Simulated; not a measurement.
# SmNi2Si2, a composed functional +U: a self-consistent calculation at fixed positions

Program: an electronic-structure code (development build), plane waves with its own PAW datasets. The cell is strained, with displaced atoms. It was generated, and needn't be a real material.

## Input

Lengths are in Å, energies in eV and positions fractional. Keys for the starting density, mixing and convergence are left out.

```yaml
crystal:
  lattice:
    - [-0.000788, 3.927336, 0.001736]
    - [3.925949, -0.000788, 0.001685]
    - [1.960562, 1.961194, -4.707605]
  atoms:
    - { symbol: Sm, position: [0.018155, 0.96021, 0.966284] }
    - { symbol: Ni, position: [0.804784, 0.231371, 0.493568] }
    - { symbol: Ni, position: [0.228162, 0.758107, 0.512869] }
    - { symbol: Si, position: [0.320489, 0.326575, 0.287126] }
    - { symbol: Si, position: [0.646036, 0.623458, 0.697089] }
kpoints:
  mp_grid: { grid: [5, 5, 4], shift: [0.5, 0.5, 0.5] }
magnetization:
  spin_polarized: false
scf:
  occupations: { method: fermi_dirac }
hamiltonian:
  pseudopotentials: { kind: paw }
  xc: { exchange: rpw86, correlation: lyp }
  hubbard:
    projectors: all-electron-ortho-atomic
    sites:
      - { species: Ni, l: d, u_eff: 6.62 }
      - { species: Sm, l: f, u_eff: 2.79 }
basis:
  ecutwfc: 420
```

## Result

- Free energy: -21320.5811 eV per cell, -4264.1162 eV per atom (its zero depends on the PAW datasets)
- Energy extrapolated to zero smearing: -21320.5063 eV per cell
- Valence electrons: 60
- k-points at the start of the run: 50
- Spin: not polarised

Electrons near each atom are the smooth valence density's integral over a sphere (radii in Å: Sm 1.40, Ni 1.38, Si 1.40). The spheres may overlap, only waves up to 11 Å⁻¹ are summed, and the values aren't ionic charges.

| Atom | Electrons |
|---|---|
| Sm 1 | 13.88 |
| Ni 2 | 18.67 |
| Ni 3 | 18.60 |
| Si 4 | 4.42 |
| Si 5 | 4.13 |

Eigenvalues of the Hubbard occupation matrices (for one spin):

- Sm 1 4f: 0.01 0.01 0.01 0.01 0.89 0.93 0.95
- Ni 2 3d: 0.89 0.90 0.90 0.93 0.94
- Ni 3 3d: 0.89 0.90 0.91 0.92 0.93

Long-wave Fourier components of the smooth valence density, as its integral over the cell times exp(-iG·r), in electrons:

| h k l | d, Å | Re | Im |
|---|---|---|---|
| 0 0 1 | 4.709 | -21.6 | 3.14 |
| 1 0 0 | 3.626 | 15.5 | -2.10 |
| 0 1 0 | 3.625 | 10.4 | 2.32 |
| 1 0 1 | 3.624 | 2.58 | 1.29 |
| 0 1 1 | 3.623 | 2.80 | 4.10 |
| 1 -1 0 | 2.777 | -15.6 | 0.49 |
| 1 1 1 | 2.776 | -17.0 | 5.75 |
| 1 0 -1 | 2.453 | 0.31 | -1.52 |
| 0 1 -1 | 2.453 | 7.36 | 0.38 |
| 1 0 2 | 2.451 | 10.5 | 1.89 |
| 0 1 2 | 2.451 | 11.4 | 4.54 |
| 1 1 0 | 2.393 | 30.2 | -0.94 |
| 1 -1 -1 | 2.392 | 27.6 | -6.24 |
| 1 -1 1 | 2.392 | 29.6 | -4.66 |

This state isn't known to be the ground state.
